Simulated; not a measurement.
# Mg2Si2Ce, PBE: a self-consistent calculation at fixed positions

Program: an electronic-structure code (development build), plane waves with its own PAW datasets. The cell matches entry 1528260 of the Crystallography Open Database, at 1.003 times its volume per atom.

## Input

Lengths are in Å, energies in eV and positions fractional. Keys for the starting density, mixing and convergence are left out.

```yaml
crystal:
  lattice:
    - [4.254036, 0.0, 0.0]
    - [0.0, 4.254036, 0.0]
    - [0.0, 0.0, 5.770475]
  atoms:
    - { symbol: Mg, position: [0.0, 0.5, 0.5] }
    - { symbol: Mg, position: [0.5, 0.0, 0.5] }
    - { symbol: Si, position: [0.5, 0.5, 0.24] }
    - { symbol: Si, position: [0.5, 0.5, 0.76] }
    - { symbol: Ce, position: [0.0, 0.0, 0.0] }
kpoints:
  mp_grid: { grid: [4, 4, 3], shift: [0.0, 0.0, 0.0] }
magnetization:
  spin_polarized: false
scf:
  occupations: { method: fermi_dirac }
  lower_state_search: "off"
hamiltonian:
  pseudopotentials: { kind: paw }
  xc: pbe
basis:
  ecutwfc: 420
```

## Result

- Free energy: -11696.3430 eV per cell, -2339.2686 eV per atom (its zero depends on the PAW datasets)
- Energy extrapolated to zero smearing: -11696.2137 eV per cell
- Valence electrons: 40
- k-points at the start of the run: 12
- Spin: not polarised

Electrons near each atom are the smooth valence density's integral over a sphere (radii in Å: Mg 1.40, Si 1.40, Ce 1.40). The spheres may overlap, only waves up to 11 Å⁻¹ are summed, and the values aren't ionic charges.

| Atom | Electrons |
|---|---|
| Mg 1 | 9.22 |
| Mg 2 | 9.22 |
| Si 3 | 3.33 |
| Si 4 | 3.33 |
| Ce 5 | 9.25 |

Long-wave Fourier components of the smooth valence density, as its integral over the cell times exp(-iG·r), in electrons:

| h k l | d, Å | Re | Im |
|---|---|---|---|
| 0 0 1 | 5.771 | -8.39 | 0.00 |
| 0 1 0 | 4.254 | 2.76 | 0.00 |
| 1 0 0 | 4.254 | 2.76 | 0.00 |
| 0 1 1 | 3.424 | 5.38 | 0.00 |
| 0 1 -1 | 3.424 | 5.38 | 0.00 |
| 1 0 1 | 3.424 | 5.38 | 0.00 |
| 1 0 -1 | 3.424 | 5.38 | 0.00 |
| 1 1 0 | 3.008 | -7.56 | 0.00 |
| 1 -1 0 | 3.008 | -7.56 | 0.00 |
| 0 0 2 | 2.885 | 16.1 | 0.00 |
| 1 1 1 | 2.667 | 17.1 | 0.00 |
| 1 1 -1 | 2.667 | 17.1 | 0.00 |
| 1 -1 1 | 2.667 | 17.1 | 0.00 |
| 1 -1 -1 | 2.667 | 17.1 | 0.00 |

This state isn't known to be the ground state.
